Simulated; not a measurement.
# ZrAs, r2SCAN: a self-consistent calculation at fixed positions

Program: an electronic-structure code (development build), plane waves with its own PAW datasets. The cell is a crystal's, with a point defect. It was generated, and needn't be a real material.

## Input

Lengths are in Å, energies in eV and positions fractional. Keys for the starting density, mixing and convergence are left out.

```yaml
crystal:
  lattice:
    - [0.101812, 2.803473, 2.793894]
    - [2.767236, 0.075324, 2.820383]
    - [2.73799, 2.800715, 0.10457]
  atoms:
    - { symbol: Zr, position: [0.012215, 0.959828, 0.045834] }
    - { symbol: As, position: [0.485974, 0.501172, 0.448158] }
kpoints:
  mp_grid: { grid: [6, 6, 6], shift: [0.5, 0.0, 0.0] }
magnetization:
  spin_polarized: false
scf:
  occupations: { method: fermi_dirac }
  lower_state_search: "off"
hamiltonian:
  pseudopotentials: { kind: paw }
  xc: r2scan
basis:
  ecutwfc: 500
```

## Result

- Free energy: -9061.5686 eV per cell, -4530.7843 eV per atom (its zero depends on the PAW datasets)
- Energy extrapolated to zero smearing: -9061.5490 eV per cell
- Valence electrons: 27
- k-points at the start of the run: 108
- Spin: not polarised

Electrons near each atom are the smooth valence density's integral over a sphere (radii in Å: Zr 1.40, As 1.40). The spheres may overlap, only waves up to 11 Å⁻¹ are summed, and the values aren't ionic charges.

| Atom | Electrons |
|---|---|
| Zr 1 | 10.09 |
| As 2 | 14.55 |

Long-wave Fourier components of the smooth valence density, as its integral over the cell times exp(-iG·r), in electrons:

| h k l | d, Å | Re | Im |
|---|---|---|---|
| 1 1 1 | 3.272 | -3.40 | -5.02 |
| 0 1 0 | 3.156 | -4.46 | 1.65 |
| 1 0 0 | 3.113 | -4.25 | -1.40 |
| 0 0 1 | 3.110 | -3.95 | -5.12 |
| 1 0 1 | 2.763 | 13.7 | 1.93 |
| 1 1 0 | 2.752 | 14.7 | 1.69 |
| 0 1 1 | 2.699 | 14.0 | 2.74 |
| 2 1 1 | 1.977 | 9.20 | 2.79 |
| 1 2 1 | 1.974 | 9.53 | 3.18 |
| 1 1 2 | 1.956 | 7.94 | 3.52 |
| 0 1 -1 | 1.924 | 8.96 | -0.77 |
| 1 -1 0 | 1.906 | 9.38 | -0.25 |
| 1 0 -1 | 1.883 | 9.23 | -1.01 |
| 2 2 1 | 1.696 | -3.00 | -2.68 |

This state isn't known to be the ground state.
